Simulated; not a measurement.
# Zr4Si2, PBE: a self-consistent calculation at fixed positions

Program: an electronic-structure code (development build), plane waves with its own PAW datasets. The cell is a known structure type with other elements put in, then strained and with its atoms displaced. It was generated, and needn't be a real material.

## Input

Lengths are in Å, energies in eV and positions fractional. Keys for the starting density, mixing and convergence are left out.

```yaml
crystal:
  lattice:
    - [4.341846, -0.019229, -0.012433]
    - [-2.187576, 3.796284, -0.034638]
    - [-0.015513, -0.05886, 5.450128]
  atoms:
    - { symbol: Zr, position: [0.99829, 0.011903, 0.000883] }
    - { symbol: Zr, position: [0.001287, 0.004202, 0.507433] }
    - { symbol: Si, position: [0.331261, 0.675295, 0.245673] }
    - { symbol: Si, position: [0.651019, 0.338752, 0.748033] }
    - { symbol: Zr, position: [0.320875, 0.659682, 0.752942] }
    - { symbol: Zr, position: [0.668868, 0.33812, 0.255652] }
kpoints:
  mp_grid: { grid: [5, 5, 4], shift: [0.5, 0.0, 0.5] }
magnetization:
  spin_polarized: false
scf:
  occupations: { method: cold, width: 0.1321 }
  lower_state_search: "off"
hamiltonian:
  pseudopotentials: { kind: paw }
  xc: pbe
basis:
  ecutwfc: 420
```

## Result

- Free energy: -18007.2704 eV per cell, -3001.2117 eV per atom (its zero depends on the PAW datasets)
- Energy extrapolated to zero smearing: -18007.2695 eV per cell
- Valence electrons: 56
- k-points at the start of the run: 50
- Spin: not polarised

Electrons near each atom are the smooth valence density's integral over a sphere (radii in Å: Zr 1.40, Si 1.40). The spheres may overlap, only waves up to 11 Å⁻¹ are summed, and the values aren't ionic charges.

| Atom | Electrons |
|---|---|
| Zr 1 | 10.70 |
| Zr 2 | 10.71 |
| Si 3 | 4.03 |
| Si 4 | 4.05 |
| Zr 5 | 10.76 |
| Zr 6 | 10.73 |

Long-wave Fourier components of the smooth valence density, as its integral over the cell times exp(-iG·r), in electrons:

| h k l | d, Å | Re | Im |
|---|---|---|---|
| 0 0 1 | 5.449 | -0.11 | 0.40 |
| 0 1 0 | 3.786 | 5.28 | -0.75 |
| 1 -1 0 | 3.781 | 5.73 | 0.41 |
| 1 0 0 | 3.752 | 6.22 | -0.33 |
| 0 1 -1 | 3.141 | 8.52 | -0.04 |
| 1 -1 1 | 3.115 | -8.58 | 1.00 |
| 1 0 -1 | 3.113 | -8.97 | -0.72 |
| 1 -1 -1 | 3.098 | 8.57 | 0.55 |
| 0 1 1 | 3.078 | -8.30 | 0.11 |
| 1 0 1 | 3.068 | 8.98 | 0.26 |
| 0 0 2 | 2.725 | -1.97 | -0.05 |
| 0 1 -2 | 2.235 | 12.1 | 0.23 |
| 1 0 -2 | 2.221 | 11.6 | 0.74 |
| 1 -1 2 | 2.216 | 11.9 | -0.09 |

This state isn't known to be the ground state.
